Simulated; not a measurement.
# Rh3Sc, PBE with spin-orbit coupling: a self-consistent calculation at fixed positions

Program: an electronic-structure code (development build), plane waves with its own PAW datasets. The cell is a known structure type with other elements put in, at an estimated volume. It was generated, and needn't be a real material.

## Input

Lengths are in Å, energies in eV and positions fractional. Keys for the starting density, mixing and convergence are left out.

```yaml
crystal:
  lattice:
    - [3.89817176, 0.0, 0.0]
    - [0.0, 3.89817176, 0.0]
    - [0.0, 0.0, 3.89817176]
  atoms:
    - { symbol: Rh, position: [0.0, 0.5, 0.5], spin: 1, spin_axis: [0.82598, 0.44933, 0.34038] }
    - { symbol: Rh, position: [0.5, 0.0, 0.5], spin: 1, spin_axis: [0.82598, 0.44933, 0.34038] }
    - { symbol: Rh, position: [0.5, 0.5, 0.0], spin: 1, spin_axis: [0.82598, 0.44933, 0.34038] }
    - { symbol: Sc, position: [0.0, 0.0, 0.0] }
kpoints:
  mp_grid: { grid: [5, 5, 5], shift: [0.0, 0.0, 0.0] }
magnetization:
  noncollinear: true
  spin_orbit: true
scf:
  occupations: { method: fermi_dirac, width: 0.0255 }
hamiltonian:
  pseudopotentials: { kind: paw_fr }
  xc: pbe
basis:
  ecutwfc: 420
```

## Result

- Free energy: -21352.3260 eV per cell, -5338.0815 eV per atom (its zero depends on the PAW datasets)
- Energy extrapolated to zero smearing: -21352.3218 eV per cell
- Valence electrons: 62
- k-points at the start of the run: 63
- Spin: spinor wavefunctions, with every site's spin moment under 0.01 μB

Electrons near each atom are the smooth valence density's integral over a sphere (radii in Å: Rh 1.40, Sc 1.40). The spheres may overlap, only waves up to 11 Å⁻¹ are summed, and the values aren't ionic charges.

| Atom | Electrons |
|---|---|
| Rh 1 | 16.38 |
| Rh 2 | 16.38 |
| Rh 3 | 16.38 |
| Sc 4 | 9.92 |

Long-wave Fourier components of the smooth valence density, as its integral over the cell times exp(-iG·r), in electrons:

| h k l | d, Å | Re | Im |
|---|---|---|---|
| 0 0 1 | 3.898 | -5.09 | 0.00 |
| 0 1 0 | 3.898 | -5.09 | 0.00 |
| 1 0 0 | 3.898 | -5.09 | 0.00 |
| 0 1 1 | 2.756 | -4.04 | 0.00 |
| 0 1 -1 | 2.756 | -4.04 | 0.00 |
| 1 0 1 | 2.756 | -4.04 | 0.00 |
| 1 0 -1 | 2.756 | -4.04 | 0.00 |
| 1 1 0 | 2.756 | -4.04 | 0.00 |
| 1 -1 0 | 2.756 | -4.04 | 0.00 |
| 1 1 1 | 2.251 | 28.3 | 0.00 |
| 1 1 -1 | 2.251 | 28.3 | 0.00 |
| 1 -1 1 | 2.251 | 28.3 | 0.00 |
| 1 -1 -1 | 2.251 | 28.3 | 0.00 |
| 0 0 2 | 1.949 | 23.1 | 0.00 |

This state isn't known to be the ground state.
